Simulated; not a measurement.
# NaH, PBE: a self-consistent calculation at fixed positions

Program: an electronic-structure code (development build), plane waves with its own PAW datasets. The cell is strained, with displaced atoms. It was generated, and needn't be a real material.

## Input

Lengths are in Å, energies in eV and positions fractional. Keys for the starting density, mixing and convergence are left out.

```yaml
crystal:
  lattice:
    - [0.037549, 2.585108, 2.488055]
    - [2.524575, 0.056513, 2.46909]
    - [2.520228, 2.561796, 0.06086]
  atoms:
    - { symbol: Na, position: [0.994355, 0.006867, 0.003377] }
    - { symbol: H, position: [0.495546, 0.495567, 0.503897] }
kpoints:
  mp_grid: { grid: [6, 6, 6], shift: [0.0, 0.0, 0.5] }
magnetization:
  spin_polarized: false
scf:
  occupations: { method: cold, width: 0.2863 }
  lower_state_search: "off"
hamiltonian:
  pseudopotentials: { kind: paw }
  xc: pbe
basis:
  ecutwfc: 420
```

## Result

- Free energy: -1502.6562 eV per cell, -751.3281 eV per atom (its zero depends on the PAW datasets)
- Energy extrapolated to zero smearing: -1502.6562 eV per cell
- Valence electrons: 10
- k-points at the start of the run: 108
- Spin: not polarised

Electrons near each atom are the smooth valence density's integral over a sphere (radii in Å: Na 1.40, H 0.66). The spheres may overlap, only waves up to 11 Å⁻¹ are summed, and the values aren't ionic charges.

| Atom | Electrons |
|---|---|
| Na 1 | 8.23 |
| H 2 | 0.61 |

Long-wave Fourier components of the smooth valence density, as its integral over the cell times exp(-iG·r), in electrons:

| h k l | d, Å | Re | Im |
|---|---|---|---|
| 1 1 1 | 2.944 | 5.80 | -0.22 |
| 1 0 0 | 2.886 | 5.77 | 0.21 |
| 0 1 0 | 2.857 | 5.75 | -0.30 |
| 0 0 1 | 2.849 | 5.75 | -0.12 |
| 1 0 1 | 2.544 | 6.87 | 0.09 |
| 0 1 1 | 2.503 | 6.79 | -0.39 |
| 1 1 0 | 2.447 | 6.71 | -0.01 |
| 1 1 2 | 1.796 | 5.22 | -0.24 |
| 2 1 1 | 1.792 | 5.21 | 0.05 |
| 1 -1 0 | 1.773 | 5.15 | 0.38 |
| 1 2 1 | 1.764 | 5.12 | -0.32 |
| 0 1 -1 | 1.736 | 5.04 | -0.09 |
| 1 0 -1 | 1.736 | 5.03 | 0.28 |
| 2 1 2 | 1.548 | 3.91 | -0.07 |

This state isn't known to be the ground state.
